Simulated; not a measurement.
# Nb2Sn2Ba3, PBEsol: a self-consistent calculation at fixed positions

Program: an electronic-structure code (development build), plane waves with its own PAW datasets. The cell is a known structure type with other elements put in, at an estimated volume. It was generated, and needn't be a real material.

## Input

Lengths are in Å, energies in eV and positions fractional. Keys for the starting density, mixing and convergence are left out.

```yaml
crystal:
  lattice:
    - [0.0, 0.0, 5.306614]
    - [4.661297, 0.0, 0.0]
    - [2.330648, 10.468133, -2.653307]
  atoms:
    - { symbol: Nb, position: [0.4378, 0.0622, 0.8756] }
    - { symbol: Nb, position: [0.5622, 0.9378, 0.1244] }
    - { symbol: Sn, position: [0.3629, 0.6371, 0.7258] }
    - { symbol: Sn, position: [0.6371, 0.3629, 0.2742] }
    - { symbol: Ba, position: [0.0, 0.5, 0.0] }
    - { symbol: Ba, position: [0.1829, 0.8171, 0.3658] }
    - { symbol: Ba, position: [0.8171, 0.1829, 0.6342] }
kpoints:
  mp_grid: { grid: [4, 4, 2], shift: [0.5, 0.5, 0.0] }
magnetization:
  spin_polarized: false
scf:
  occupations: { method: fermi_dirac, width: 0.0115 }
  lower_state_search: "off"
hamiltonian:
  pseudopotentials: { kind: paw }
  xc: pbesol
basis:
  ecutwfc: 420
```

## Result

- Free energy: -38477.3724 eV per cell, -5496.7675 eV per atom (its zero depends on the PAW datasets)
- Energy extrapolated to zero smearing: -38477.3693 eV per cell
- Valence electrons: 84
- k-points at the start of the run: 16
- Spin: not polarised

Electrons near each atom are the smooth valence density's integral over a sphere (radii in Å: Nb 1.40, Sn 1.40, Ba 1.40). The spheres may overlap, only waves up to 11 Å⁻¹ are summed, and the values aren't ionic charges.

| Atom | Electrons |
|---|---|
| Nb 1 | 11.29 |
| Nb 2 | 11.29 |
| Sn 3 | 12.37 |
| Sn 4 | 12.37 |
| Ba 5 | 7.35 |
| Ba 6 | 7.35 |
| Ba 7 | 7.35 |

Long-wave Fourier components of the smooth valence density, as its integral over the cell times exp(-iG·r), in electrons:

| h k l | d, Å | Re | Im |
|---|---|---|---|
| 0 0 1 | 10.468 | 10.5 | 0.00 |
| 0 0 2 | 5.234 | -16.7 | 0.00 |
| 1 0 0 | 5.144 | -21.8 | 0.00 |
| 1 0 -1 | 5.144 | -21.8 | 0.00 |
| 0 1 0 | 4.550 | 2.56 | 0.00 |
| 0 1 1 | 4.550 | 2.56 | 0.00 |
| 1 0 1 | 4.224 | 5.82 | 0.00 |
| 1 0 -2 | 4.224 | 5.81 | 0.00 |
| 0 1 -1 | 3.876 | 9.06 | 0.00 |
| 0 1 2 | 3.876 | 9.06 | 0.00 |
| 1 1 0 | 3.502 | 7.14 | 0.00 |
| 1 -1 -1 | 3.502 | 7.15 | 0.00 |
| 0 0 3 | 3.489 | 8.96 | 0.00 |
| 1 1 -1 | 3.321 | -22.8 | 0.00 |

This state isn't known to be the ground state.
